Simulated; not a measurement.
# O4Mn2, a composed functional: a self-consistent calculation at fixed positions

Program: an electronic-structure code (development build), plane waves with its own PAW datasets. The cell is a known structure type with other elements put in, then strained and with its atoms displaced. It was generated, and needn't be a real material.

## Input

Lengths are in Å, energies in eV and positions fractional. Keys for the starting density, mixing and convergence are left out.

```yaml
crystal:
  lattice:
    - [4.594456, 0.014594, -0.016171]
    - [0.014594, 4.458853, 0.015337]
    - [-0.011131, 0.010558, 3.119849]
  atoms:
    - { symbol: O, position: [0.311165, 0.313921, 0.968177], spin: 0.0 }
    - { symbol: O, position: [0.1749, 0.774684, 0.452305], spin: 0.0 }
    - { symbol: O, position: [0.718562, 0.703002, 0.971849], spin: 0.0 }
    - { symbol: O, position: [0.771367, 0.175274, 0.465978], spin: 0.0 }
    - { symbol: Mn, position: [0.985433, 0.973052, 0.028587], spin: 4.5 }
    - { symbol: Mn, position: [0.507932, 0.525525, 0.508363], spin: -4.5 }
kpoints:
  mp_grid: { grid: [4, 4, 6], shift: [0, 0, 0] }
magnetization:
  spin_polarized: true
scf:
  occupations: { method: fermi_dirac, width: 0.0645 }
hamiltonian:
  pseudopotentials: { kind: paw }
  xc: { exchange: pbesol, correlation: pbesol, exx: { coeff: 0.2 } }
basis:
  ecutwfc: 420
```

## Result

- Free energy: -9996.8801 eV per cell, -1666.1467 eV per atom (its zero depends on the PAW datasets)
- Energy extrapolated to zero smearing: -9996.8801 eV per cell
- Valence electrons: 54
- k-points at the start of the run: 52
- Spin: collinear
- Total spin moment of the cell: about 0.0 μB

Electrons near each atom are the smooth valence density's integral over a sphere (radii in Å: O 0.95, Mn 1.40). The spheres may overlap, only waves up to 11 Å⁻¹ are summed, and the values aren't ionic charges. The spin moments are the program's own, from other spheres that don't overlap.

| Atom | Electrons | Spin moment, μB |
|---|---|---|
| O 1 | 5.56 | 0.13 |
| O 2 | 5.70 | 0.01 |
| O 3 | 5.75 | 0.03 |
| O 4 | 5.61 | -0.03 |
| Mn 5 | 15.40 | 2.43 |
| Mn 6 | 14.97 | -2.69 |

Long-wave Fourier components of the smooth valence density, as its integral over the cell times exp(-iG·r), in electrons:

| h k l | d, Å | Re | Im |
|---|---|---|---|
| 1 0 0 | 4.594 | 0.06 | 2.55 |
| 0 1 0 | 4.459 | -0.41 | 4.64 |
| 1 1 0 | 3.210 | 21.7 | 4.61 |
| 1 -1 0 | 3.189 | 22.3 | -0.11 |
| 0 0 1 | 3.120 | -0.01 | -1.93 |
| 1 0 -1 | 2.590 | 13.7 | 3.40 |
| 1 0 1 | 2.572 | 13.6 | -3.01 |
| 0 1 1 | 2.564 | 13.5 | -3.21 |
| 0 1 -1 | 2.548 | 12.1 | 3.11 |
| 2 0 0 | 2.297 | 5.41 | -0.14 |
| 1 -1 -1 | 2.241 | 12.5 | -3.51 |
| 1 1 -1 | 2.237 | -12.8 | 6.21 |
| 1 1 1 | 2.237 | -11.1 | -1.24 |
| 0 2 0 | 2.229 | 5.11 | -1.01 |

This state isn't known to be the ground state.
